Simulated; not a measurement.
# Ta10Ge6, PBE: a self-consistent calculation at fixed positions

Program: an electronic-structure code (development build), plane waves with its own PAW datasets. The cell is a known structure type with other elements put in, then strained and with its atoms displaced. It was generated, and needn't be a real material.

## Input

Lengths are in Å, energies in eV and positions fractional. Keys for the starting density, mixing and convergence are left out.

```yaml
crystal:
  lattice:
    - [-0.001436, 7.109027, -0.172548]
    - [6.966868, -0.001436, -0.092121]
    - [3.572023, 3.721072, -6.586748]
  atoms:
    - { symbol: Ta, position: [0.995885, 0.985713, 0.007485] }
    - { symbol: Ta, position: [0.508608, 0.511159, 0.00055] }
    - { symbol: Ta, position: [0.817638, 0.316058, 0.687342] }
    - { symbol: Ta, position: [0.316912, 0.47746, 0.716081] }
    - { symbol: Ta, position: [0.470931, 0.979906, 0.718429] }
    - { symbol: Ta, position: [0.978378, 0.834368, 0.704334] }
    - { symbol: Ta, position: [0.681063, 0.529058, 0.281825] }
    - { symbol: Ta, position: [0.166454, 0.666281, 0.296915] }
    - { symbol: Ta, position: [0.011682, 0.197342, 0.283975] }
    - { symbol: Ta, position: [0.522537, 0.036598, 0.299499] }
    - { symbol: Ge, position: [0.256152, 0.253414, 0.498169] }
    - { symbol: Ge, position: [0.733904, 0.724751, 0.502571] }
    - { symbol: Ge, position: [0.87396, 0.364613, 0.017311] }
    - { symbol: Ge, position: [0.405452, 0.107046, 0.988051] }
    - { symbol: Ge, position: [0.090041, 0.608448, 0.994455] }
    - { symbol: Ge, position: [0.627912, 0.895937, 0.001683] }
kpoints:
  mp_grid: { grid: [3, 3, 3], shift: [0.0, 0.0, 0.0] }
magnetization:
  spin_polarized: false
scf:
  occupations: { method: fermi_dirac }
  lower_state_search: "off"
hamiltonian:
  pseudopotentials: { kind: paw }
  xc: pbe
basis:
  ecutwfc: 420
```

## Result

- Free energy: -125090.2226 eV per cell, -7818.1389 eV per atom (its zero depends on the PAW datasets)
- Energy extrapolated to zero smearing: -125090.0729 eV per cell
- Valence electrons: 214
- k-points at the start of the run: 14
- Spin: not polarised

Electrons near each atom are the smooth valence density's integral over a sphere (radii in Å: Ta 1.40, Ge 1.40). The spheres may overlap, only waves up to 11 Å⁻¹ are summed, and the values aren't ionic charges.

| Atom | Electrons |
|---|---|
| Ta 1 | 11.05 |
| Ta 2 | 10.96 |
| Ta 3 | 10.99 |
| Ta 4 | 10.92 |
| Ta 5 | 10.91 |
| Ta 6 | 10.87 |
| Ta 7 | 11.00 |
| Ta 8 | 10.88 |
| Ta 9 | 10.93 |
| Ta 10 | 10.88 |
| Ge 11 | 13.02 |
| Ge 12 | 12.99 |
| Ge 13 | 13.57 |
| Ge 14 | 13.47 |
| Ge 15 | 13.61 |
| Ge 16 | 13.54 |

Long-wave Fourier components of the smooth valence density, as its integral over the cell times exp(-iG·r), in electrons:

| h k l | d, Å | Re | Im |
|---|---|---|---|
| 0 0 1 | 6.447 | 24.3 | -0.91 |
| 1 0 1 | 6.357 | 4.59 | 0.64 |
| 0 1 1 | 6.199 | 1.97 | 5.46 |
| 1 0 0 | 6.093 | -0.33 | 5.71 |
| 0 1 0 | 6.060 | -1.43 | -2.25 |
| 1 -1 0 | 4.976 | -3.62 | -1.31 |
| 1 1 1 | 4.969 | -2.53 | 4.47 |
| 1 1 2 | 4.043 | -32.2 | -7.79 |
| 1 -1 1 | 3.970 | -24.7 | 2.24 |
| 1 -1 -1 | 3.909 | -26.4 | -0.97 |
| 1 1 0 | 3.836 | -25.6 | 0.83 |
| 1 0 2 | 3.761 | 5.50 | -0.83 |
| 0 1 2 | 3.703 | -1.89 | 2.75 |
| 0 1 -1 | 3.614 | 5.07 | -2.43 |

This state isn't known to be the ground state.
